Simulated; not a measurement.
# LiCoO2, PBE +U with spin-orbit coupling: a self-consistent calculation at fixed positions

Program: an electronic-structure code (development build), plane waves with its own PAW datasets. The cell is strained, with displaced atoms. It was generated, and needn't be a real material.

## Input

Lengths are in Å, energies in eV and positions fractional. Keys for the starting density, mixing and convergence are left out.

```yaml
crystal:
  lattice:
    - [1.384064, 2.369159, 0.033366]
    - [-1.383131, 2.36862, -0.0002]
    - [0.05554, -1.547398, 4.505187]
  atoms:
    - { symbol: Li, position: [0.077361, 0.878506, 0.96921] }
    - { symbol: Co, position: [0.52216, 0.476416, 0.504743], spin: 3, spin_axis: [0.01166, -0.32482, 0.9457] }
    - { symbol: O, position: [0.191959, 0.237601, 0.636236] }
    - { symbol: O, position: [0.812333, 0.789806, 0.291714] }
kpoints:
  mp_grid: { grid: [7, 8, 4], shift: [0.0, 0.5, 0.0] }
magnetization:
  noncollinear: true
  spin_orbit: true
scf:
  occupations: { method: gaussian, width: 0.0518 }
hamiltonian:
  pseudopotentials: { kind: paw_fr }
  xc: pbe
  hubbard:
    projectors: all-electron-ortho-atomic
    sites: [{ species: Co, l: d, u_eff: 5.68 }]
basis:
  ecutwfc: 420
```

## Result

- Free energy: -6460.8933 eV per cell, -1615.2233 eV per atom (its zero depends on the PAW datasets)
- Energy extrapolated to zero smearing: -6460.8933 eV per cell
- Valence electrons: 32
- k-points at the start of the run: 224
- Spin: spinor wavefunctions, with every site's spin moment under 0.01 μB

Electrons near each atom are the smooth valence density's integral over a sphere (radii in Å: Li 1.40, Co 1.39, O 0.95). The spheres may overlap, only waves up to 11 Å⁻¹ are summed, and the values aren't ionic charges.

| Atom | Electrons |
|---|---|
| Li 1 | 3.46 |
| Co 2 | 20.17 |
| O 3 | 6.15 |
| O 4 | 5.87 |

Eigenvalues of the Hubbard occupation matrices (spin and orbital together):

- Co 2 3d: 0.36 0.36 0.38 0.38 0.98 0.98 0.99 0.99 0.99 0.99

Long-wave Fourier components of the smooth valence density, as its integral over the cell times exp(-iG·r), in electrons:

| h k l | d, Å | Re | Im |
|---|---|---|---|
| 0 0 1 | 4.515 | -17.1 | -0.27 |
| 1 0 0 | 2.364 | -6.65 | 0.66 |
| 0 1 0 | 2.347 | -8.40 | -0.55 |
| 1 1 -1 | 2.328 | -9.58 | -0.09 |
| 0 1 -1 | 2.263 | 5.30 | 4.89 |
| 0 0 2 | 2.257 | 8.30 | -1.80 |
| 1 1 0 | 2.246 | 6.03 | 1.13 |
| 1 0 -1 | 2.233 | 4.88 | -0.48 |
| 1 0 1 | 1.979 | 14.7 | -1.17 |
| 0 1 1 | 1.939 | 14.7 | 2.96 |
| 1 1 -2 | 1.928 | 15.2 | -2.29 |
| 0 1 -2 | 1.804 | -3.94 | -3.22 |
| 1 1 1 | 1.796 | -3.02 | 1.35 |
| 1 0 -2 | 1.767 | -5.12 | -1.63 |

This state isn't known to be the ground state.
